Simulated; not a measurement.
# Ca4As2, a composed functional: a self-consistent calculation at fixed positions

Program: an electronic-structure code (development build), plane waves with its own PAW datasets. The cell is strained, with displaced atoms. It was generated, and needn't be a real material.

## Input

Lengths are in Å, energies in eV and positions fractional. Keys for the starting density, mixing and convergence are left out.

```yaml
crystal:
  lattice:
    - [0.087794, 4.662837, -0.008448]
    - [4.618665, 0.087794, 0.040035]
    - [2.285957, 2.389511, -7.702876]
  atoms:
    - { symbol: Ca, position: [0.482347, 0.983576, 0.004597] }
    - { symbol: Ca, position: [0.989968, 0.527832, 0.010686] }
    - { symbol: Ca, position: [0.285564, 0.292199, 0.350319] }
    - { symbol: Ca, position: [0.669068, 0.684547, 0.66182] }
    - { symbol: As, position: [0.144701, 0.148278, 0.737862] }
    - { symbol: As, position: [0.843412, 0.864303, 0.266759] }
kpoints:
  mp_grid: { grid: [4, 4, 3], shift: [0.0, 0.0, 0.5] }
magnetization:
  spin_polarized: false
scf:
  occupations: { method: fermi_dirac }
  lower_state_search: "off"
hamiltonian:
  pseudopotentials: { kind: paw }
  xc: { exchange: r2scan, correlation: pbesol }
basis:
  ecutwfc: 500
```

## Result

- Free energy: -17047.6752 eV per cell, -2841.2792 eV per atom (its zero depends on the PAW datasets)
- Energy extrapolated to zero smearing: -17047.6684 eV per cell
- Valence electrons: 70
- k-points at the start of the run: 26
- Spin: not polarised

Electrons near each atom are the smooth valence density's integral over a sphere (radii in Å: Ca 1.40, As 1.40). The spheres may overlap, only waves up to 11 Å⁻¹ are summed, and the values aren't ionic charges.

| Atom | Electrons |
|---|---|
| Ca 1 | 8.49 |
| Ca 2 | 8.50 |
| Ca 3 | 8.34 |
| Ca 4 | 8.33 |
| As 5 | 14.13 |
| As 6 | 14.16 |

Long-wave Fourier components of the smooth valence density, as its integral over the cell times exp(-iG·r), in electrons:

| h k l | d, Å | Re | Im |
|---|---|---|---|
| 0 0 1 | 7.718 | 5.41 | -0.44 |
| 1 0 1 | 4.466 | 10.5 | -1.08 |
| 1 0 0 | 4.456 | 9.33 | -0.56 |
| 0 1 0 | 4.444 | 10.8 | 1.03 |
| 0 1 1 | 4.401 | 9.27 | 1.01 |
| 0 0 2 | 3.859 | -14.6 | -0.26 |
| 0 1 -1 | 3.466 | -6.80 | 3.28 |
| 1 0 2 | 3.461 | -3.91 | -0.08 |
| 1 0 -1 | 3.447 | -7.41 | 1.11 |
| 0 1 2 | 3.406 | -4.33 | 3.26 |
| 1 1 1 | 3.343 | 21.2 | 1.69 |
| 1 -1 0 | 3.219 | 21.5 | 1.00 |
| 1 1 0 | 3.079 | -25.0 | -2.39 |
| 1 1 2 | 3.057 | -12.7 | -0.04 |

This state isn't known to be the ground state.
